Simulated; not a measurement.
# Nd2Se2, PBE +U: a self-consistent calculation at fixed positions

Program: an electronic-structure code (development build), plane waves with its own PAW datasets. The cell is a known structure type with other elements put in, at an estimated volume. It was generated, and needn't be a real material.

## Input

Lengths are in Å, energies in eV and positions fractional. Keys for the starting density, mixing and convergence are left out.

```yaml
crystal:
  lattice:
    - [6.23277858, 3.11638929, 3.11638929]
    - [3.11638929, 6.23277858, 3.11638929]
    - [3.11638929, 3.11638929, 6.23277858]
  atoms:
    - { symbol: Nd, position: [0.0, 0.0, 0.0], spin: 4.0 }
    - { symbol: Nd, position: [0.5, 0.5, 0.5], spin: 4.0 }
    - { symbol: Se, position: [0.25, 0.25, 0.25] }
    - { symbol: Se, position: [0.75, 0.75, 0.75] }
kpoints:
  mp_grid: { grid: [5, 5, 5], shift: [0.0, 0.0, 0.0] }
magnetization:
  spin_polarized: true
scf:
  occupations: { method: gaussian, width: 0.0463 }
hamiltonian:
  pseudopotentials: { kind: paw }
  xc: pbe
  hubbard:
    projectors: all-electron-ortho-atomic
    sites: [{ species: Nd, l: f, u_eff: 6.58 }]
basis:
  ecutwfc: 420
```

## Result

- Free energy: -25606.3219 eV per cell, -6401.5805 eV per atom (its zero depends on the PAW datasets)
- Energy extrapolated to zero smearing: -25606.3214 eV per cell
- Valence electrons: 60
- k-points at the start of the run: 63 (the crystal's symmetry wasn't imposed)
- Spin: collinear
- Total spin moment of the cell: about 8.0 μB

Electrons near each atom are the smooth valence density's integral over a sphere (radii in Å: Nd 1.40, Se 1.40). The spheres may overlap, only waves up to 11 Å⁻¹ are summed, and the values aren't ionic charges. The spin moments are the program's own, from other spheres that don't overlap.

| Atom | Electrons | Spin moment, μB |
|---|---|---|
| Nd 1 | 11.68 | 3.84 |
| Nd 2 | 11.68 | 3.84 |
| Se 3 | 15.11 | -0.05 |
| Se 4 | 15.11 | -0.05 |

Long-wave Fourier components of the smooth valence density, as its integral over the cell times exp(-iG·r), in electrons:

| h k l | d, Å | Re | Im |
|---|---|---|---|
| 2 2 2 | 3.599 | -8.03 | 0.00 |
| 0 1 1 | 3.599 | -8.01 | 0.00 |
| 1 0 1 | 3.599 | -8.01 | 0.00 |
| 1 1 0 | 3.599 | -8.01 | 0.00 |
| 1 1 2 | 3.116 | 36.7 | 0.00 |
| 1 2 1 | 3.116 | 36.7 | 0.00 |
| 2 1 1 | 3.116 | 36.7 | 0.00 |
| 2 3 3 | 2.204 | 25.4 | 0.00 |
| 3 2 3 | 2.204 | 25.4 | 0.00 |
| 3 3 2 | 2.204 | 25.4 | 0.00 |
| 0 1 -1 | 2.204 | 25.4 | 0.00 |
| 1 0 -1 | 2.204 | 25.4 | 0.00 |
| 1 -1 0 | 2.204 | 25.4 | 0.00 |
| 2 3 1 | 1.879 | -8.66 | 0.00 |

This state isn't known to be the ground state. An open f shell has many self-consistent states, and a run often ends in a higher one.
